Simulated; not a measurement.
# Ca2Al2Cl8O4, r2SCAN: a self-consistent calculation at fixed positions

Program: an electronic-structure code (development build), plane waves with its own PAW datasets. The cell is a known structure type with other elements put in, at an estimated volume. It was generated, and needn't be a real material.

## Input

Lengths are in Å, energies in eV and positions fractional. Keys for the starting density, mixing and convergence are left out.

```yaml
crystal:
  lattice:
    - [5.913493, 0.0, 0.0]
    - [-2.797501, 7.656968, 0.0]
    - [-0.707692, -1.97373, 8.08566]
  atoms:
    - { symbol: Ca, position: [0.3562, 0.3876, 0.2225] }
    - { symbol: Ca, position: [0.6438, 0.6124, 0.7775] }
    - { symbol: Al, position: [0.9945, 0.8281, 0.3384] }
    - { symbol: Al, position: [0.0055, 0.1719, 0.6616] }
    - { symbol: Cl, position: [0.2315, 0.6851, 0.2942] }
    - { symbol: Cl, position: [0.7685, 0.3149, 0.7058] }
    - { symbol: Cl, position: [0.1998, 0.0205, 0.208] }
    - { symbol: Cl, position: [0.8002, 0.9795, 0.792] }
    - { symbol: Cl, position: [0.7342, 0.6746, 0.1146] }
    - { symbol: Cl, position: [0.2658, 0.3254, 0.8854] }
    - { symbol: Cl, position: [0.2343, 0.3701, 0.5394] }
    - { symbol: Cl, position: [0.7657, 0.6299, 0.4606] }
    - { symbol: O, position: [0.7835, 0.2524, 0.1499] }
    - { symbol: O, position: [0.2165, 0.7476, 0.8501] }
    - { symbol: O, position: [0.2202, 0.9948, 0.5884] }
    - { symbol: O, position: [0.7798, 0.0052, 0.4116] }
kpoints:
  mp_grid: { grid: [4, 3, 3], shift: [0.5, 0.0, 0.0] }
magnetization:
  spin_polarized: false
scf:
  occupations: { method: fermi_dirac }
  lower_state_search: "off"
hamiltonian:
  pseudopotentials: { kind: paw }
  xc: r2scan
basis:
  ecutwfc: 500
```

## Result

- Free energy: -15670.7276 eV per cell, -979.4205 eV per atom (its zero depends on the PAW datasets)
- Energy extrapolated to zero smearing: -15670.2938 eV per cell
- Valence electrons: 106
- k-points at the start of the run: 18
- Spin: not polarised

Electrons near each atom are the smooth valence density's integral over a sphere (radii in Å: Ca 1.40, Al 1.40, Cl 1.28, O 0.95). The spheres may overlap, only waves up to 11 Å⁻¹ are summed, and the values aren't ionic charges.

| Atom | Electrons |
|---|---|
| Ca 1 | 8.29 |
| Ca 2 | 8.29 |
| Al 3 | 2.76 |
| Al 4 | 2.76 |
| Cl 5 | 6.31 |
| Cl 6 | 6.31 |
| Cl 7 | 6.25 |
| Cl 8 | 6.25 |
| Cl 9 | 6.35 |
| Cl 10 | 6.35 |
| Cl 11 | 6.33 |
| Cl 12 | 6.33 |
| O 13 | 5.16 |
| O 14 | 5.16 |
| O 15 | 5.31 |
| O 16 | 5.31 |

Long-wave Fourier components of the smooth valence density, as its integral over the cell times exp(-iG·r), in electrons:

| h k l | d, Å | Re | Im |
|---|---|---|---|
| 0 0 1 | 8.086 | -5.32 | 0.00 |
| 0 1 0 | 7.439 | -6.51 | 0.00 |
| 0 1 -1 | 6.264 | -5.84 | 0.00 |
| 1 0 0 | 5.479 | 2.78 | 0.00 |
| 1 -1 0 | 5.477 | 19.7 | 0.00 |
| 1 0 -1 | 4.926 | 3.15 | 0.00 |
| 0 1 1 | 4.923 | -4.03 | 0.00 |
| 1 -1 1 | 4.558 | -3.54 | 0.00 |
| 1 -1 -1 | 4.512 | 1.28 | 0.00 |
| 1 0 1 | 4.226 | -10.9 | 0.00 |
| 0 0 2 | 4.043 | -19.0 | 0.00 |
| 0 1 -2 | 3.969 | 16.2 | 0.00 |
| 1 1 0 | 3.795 | 6.55 | 0.00 |
| 1 1 -1 | 3.795 | -5.70 | 0.00 |

This state isn't known to be the ground state.
